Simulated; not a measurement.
# I2O2La2Ni, PBE +U: a self-consistent calculation at fixed positions

Program: an electronic-structure code (development build), plane waves with its own PAW datasets. The cell is a crystal's, with a point defect. It was generated, and needn't be a real material.

## Input

Lengths are in Å, energies in eV and positions fractional. Keys for the starting density, mixing and convergence are left out.

```yaml
crystal:
  lattice:
    - [4.445513, 0.036852, 0.026709]
    - [0.036852, 4.561436, -0.046646]
    - [0.044623, -0.077933, 7.549127]
  atoms:
    - { symbol: I, position: [0.936717, 0.461299, 0.6244] }
    - { symbol: I, position: [0.429962, 0.011891, 0.348285] }
    - { symbol: O, position: [0.004431, 0.013496, 0.999103] }
    - { symbol: O, position: [0.49887, 0.50589, 0.028189] }
    - { symbol: La, position: [0.042038, 0.543622, 0.196404] }
    - { symbol: La, position: [0.506215, 0.966973, 0.835919] }
    - { symbol: Ni, position: [0.502708, 0.461322, 0.499357] }
kpoints:
  mp_grid: { grid: [4, 4, 3], shift: [0.5, 0.0, 0.0] }
magnetization:
  spin_polarized: true
scf:
  occupations: { method: methfessel_paxton, width: 0.1838 }
hamiltonian:
  pseudopotentials: { kind: paw }
  xc: pbe
  hubbard:
    projectors: all-electron-ortho-atomic
    sites:
      - { species: Ni, l: d, u_eff: 5.45 }
      - { species: O, l: p, u_eff: 4.29 }
total_charge: -1
basis:
  ecutwfc: 420
```

## Result

- Free energy: -34489.2350 eV per cell, -4927.0336 eV per atom (its zero depends on the PAW datasets)
- Energy extrapolated to zero smearing: -34489.2342 eV per cell
- Valence electrons: 87
- k-points at the start of the run: 24
- Spin: collinear, with every site's spin moment under 0.01 μB

Electrons near each atom are the smooth valence density's integral over a sphere (radii in Å: I 1.40, O 0.95, La 1.40, Ni 1.38). The spheres may overlap, only waves up to 11 Å⁻¹ are summed, and the values aren't ionic charges.

| Atom | Electrons |
|---|---|
| I 1 | 15.46 |
| I 2 | 15.35 |
| O 3 | 5.65 |
| O 4 | 5.66 |
| La 5 | 8.25 |
| La 6 | 8.14 |
| Ni 7 | 18.38 |

Long-wave Fourier components of the smooth valence density, as its integral over the cell times exp(-iG·r), in electrons:

| h k l | d, Å | Re | Im |
|---|---|---|---|
| 0 0 1 | 7.548 | -17.8 | -3.60 |
| 0 1 0 | 4.560 | -15.1 | -5.05 |
| 1 0 0 | 4.445 | -15.9 | -1.90 |
| 0 1 -1 | 3.939 | 15.6 | 14.4 |
| 0 1 1 | 3.868 | 19.1 | -0.10 |
| 1 0 1 | 3.851 | 3.45 | 6.64 |
| 1 0 -1 | 3.810 | 21.7 | -8.93 |
| 0 0 2 | 3.774 | 14.3 | -0.84 |
| 1 1 0 | 3.210 | -3.24 | -6.16 |
| 1 -1 0 | 3.157 | -4.97 | -8.95 |
| 1 1 -1 | 2.960 | -0.04 | 1.94 |
| 1 1 1 | 2.947 | 7.44 | 3.88 |
| 0 1 -2 | 2.937 | -13.5 | -30.7 |
| 1 -1 1 | 2.937 | 0.90 | 8.15 |

This state isn't known to be the ground state.
